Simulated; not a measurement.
# ErAl3PdNi, a composed functional +U: a self-consistent calculation at fixed positions

Program: an electronic-structure code (development build), plane waves with its own PAW datasets. The cell is a crystal's, with a point defect. It was generated, and needn't be a real material.

## Input

Lengths are in Å, energies in eV and positions fractional. Keys for the starting density, mixing and convergence are left out.

```yaml
crystal:
  lattice:
    - [5.364472, 0.025629, -0.010401]
    - [-2.660041, 4.627811, 0.019945]
    - [-0.008072, 0.013213, 4.144284]
  atoms:
    - { symbol: Er, position: [0.987913, 0.984444, 0.003893] }
    - { symbol: Al, position: [0.458483, 0.991081, 0.480432] }
    - { symbol: Al, position: [0.512704, 0.516803, 0.525886] }
    - { symbol: Al, position: [0.968249, 0.465163, 0.510149] }
    - { symbol: Pd, position: [0.332856, 0.666141, 0.97664] }
    - { symbol: Ni, position: [0.662626, 0.372917, 0.996512] }
kpoints:
  mp_grid: { grid: [4, 4, 4], shift: [0.5, 0.0, 0.5] }
magnetization:
  spin_polarized: false
scf:
  occupations: { method: fermi_dirac }
hamiltonian:
  pseudopotentials: { kind: paw }
  xc:
    exchange: { pbe: { weight: 1.0, kappa: 1.024, mu: 0.2348 } }
    correlation: lda
  hubbard:
    projectors: all-electron-ortho-atomic
    sites:
      - { species: Er, l: f, u_eff: 3.25 }
      - { species: Ni, l: d, u_eff: 6.79 }
      - { species: Pd, l: d, u_eff: 1.05 }
basis:
  ecutwfc: 420
```

## Result

- Free energy: -26770.1597 eV per cell, -4461.6933 eV per atom (its zero depends on the PAW datasets)
- Energy extrapolated to zero smearing: -26770.1060 eV per cell
- Valence electrons: 67
- k-points at the start of the run: 32
- Spin: not polarised

Electrons near each atom are the smooth valence density's integral over a sphere (radii in Å: Er 1.40, Al 1.40, Pd 1.40, Ni 1.38). The spheres may overlap, only waves up to 11 Å⁻¹ are summed, and the values aren't ionic charges.

| Atom | Electrons |
|---|---|
| Er 1 | 20.05 |
| Al 2 | 2.27 |
| Al 3 | 2.41 |
| Al 4 | 2.29 |
| Pd 5 | 17.57 |
| Ni 6 | 17.87 |

Eigenvalues of the Hubbard occupation matrices (for one spin):

- Er 1 4f: 0.00 0.97 0.98 0.98 0.99 0.99 0.99
- Pd 5 4d: 0.92 0.92 0.94 0.95 0.96
- Ni 6 3d: 0.89 0.90 0.92 0.94 0.94

Long-wave Fourier components of the smooth valence density, as its integral over the cell times exp(-iG·r), in electrons:

| h k l | d, Å | Re | Im |
|---|---|---|---|
| 1 0 0 | 4.664 | 0.67 | 2.14 |
| 0 1 0 | 4.640 | -2.25 | 3.09 |
| 1 -1 0 | 4.625 | 5.10 | -3.27 |
| 0 0 1 | 4.144 | 43.1 | 2.16 |
| 0 1 1 | 3.101 | -1.59 | 0.05 |
| 1 0 -1 | 3.098 | 0.98 | 4.16 |
| 1 0 1 | 3.098 | 3.50 | 1.35 |
| 1 -1 -1 | 3.097 | 7.39 | -2.31 |
| 0 1 -1 | 3.081 | 0.94 | 3.43 |
| 1 -1 1 | 3.076 | 4.84 | -4.70 |
| 1 1 0 | 2.691 | 36.5 | -0.79 |
| 2 -1 0 | 2.682 | 36.2 | 4.67 |
| 1 -2 0 | 2.669 | 34.9 | 4.73 |
| 2 0 0 | 2.332 | 1.95 | -0.89 |

This state isn't known to be the ground state.
